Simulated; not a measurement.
# Eu4Ge2S6, a composed functional: a self-consistent calculation at fixed positions

Program: an electronic-structure code (development build), plane waves with its own PAW datasets. The cell is a known structure type with other elements put in, at an estimated volume. It was generated, and needn't be a real material.

## Input

Lengths are in Å, energies in eV and positions fractional. Keys for the starting density, mixing and convergence are left out.

```yaml
crystal:
  lattice:
    - [0.0, 6.537797, 0.0]
    - [6.364353, -3.268898, 0.0]
    - [1.116003, 3.268898, -7.464708]
  atoms:
    - { symbol: Eu, position: [0.87773, 0.56934, 0.81388] }
    - { symbol: Eu, position: [0.12227, 0.43066, 0.18612] }
    - { symbol: Eu, position: [0.28174, 0.20058, 0.6371] }
    - { symbol: Eu, position: [0.71826, 0.79942, 0.3629] }
    - { symbol: Ge, position: [0.43522, 0.05449, 0.18405] }
    - { symbol: Ge, position: [0.56478, 0.94551, 0.81595] }
    - { symbol: S, position: [0.7426, 0.0, 0.0] }
    - { symbol: S, position: [0.2574, 0.0, 0.0] }
    - { symbol: S, position: [0.5697, 0.364, 0.2246] }
    - { symbol: S, position: [0.4303, 0.636, 0.7754] }
    - { symbol: S, position: [0.2107, 0.8245, 0.4031] }
    - { symbol: S, position: [0.7893, 0.1755, 0.5969] }
kpoints:
  mp_grid: { grid: [4, 3, 3], shift: [0.5, 0.0, 0.0] }
magnetization:
  spin_polarized: false
scf:
  occupations: { method: fermi_dirac }
  lower_state_search: "off"
hamiltonian:
  pseudopotentials: { kind: paw }
  xc:
    exchange: { pbe: { weight: 1.0, kappa: 1.053, mu: 0.1989 } }
    correlation: pbe
basis:
  ecutwfc: 420
```

## Result

- Free energy: -48938.7002 eV per cell, -4078.2250 eV per atom (its zero depends on the PAW datasets)
- Energy extrapolated to zero smearing: -48936.8679 eV per cell
- Valence electrons: 132
- k-points at the start of the run: 18
- Spin: not polarised

Electrons near each atom are the smooth valence density's integral over a sphere (radii in Å: Eu 1.40, Ge 1.40, S 1.32). The spheres may overlap, only waves up to 11 Å⁻¹ are summed, and the values aren't ionic charges.

| Atom | Electrons |
|---|---|
| Eu 1 | 14.70 |
| Eu 2 | 14.70 |
| Eu 3 | 14.71 |
| Eu 4 | 14.71 |
| Ge 5 | 14.07 |
| Ge 6 | 14.07 |
| S 7 | 5.56 |
| S 8 | 5.56 |
| S 9 | 5.54 |
| S 10 | 5.54 |
| S 11 | 5.52 |
| S 12 | 5.52 |

Long-wave Fourier components of the smooth valence density, as its integral over the cell times exp(-iG·r), in electrons:

| h k l | d, Å | Re | Im |
|---|---|---|---|
| 0 0 1 | 7.465 | 6.09 | 0.00 |
| 0 1 0 | 6.294 | 14.3 | 0.00 |
| 1 -1 0 | 5.537 | -8.58 | 0.00 |
| 1 0 1 | 5.537 | -8.59 | 0.00 |
| 1 0 0 | 5.288 | -14.5 | 0.00 |
| 1 -1 1 | 5.288 | -14.5 | 0.00 |
| 0 1 1 | 5.206 | -1.52 | 0.00 |
| 0 1 -1 | 4.496 | -0.22 | 0.00 |
| 1 0 2 | 3.911 | -23.9 | 0.00 |
| 1 -1 -1 | 3.911 | -23.9 | 0.00 |
| 0 0 2 | 3.732 | -31.0 | 0.00 |
| 1 0 -1 | 3.656 | 4.95 | 0.00 |
| 1 -1 2 | 3.656 | 4.95 | 0.00 |
| 1 -2 0 | 3.537 | 2.09 | 0.00 |

This state isn't known to be the ground state.
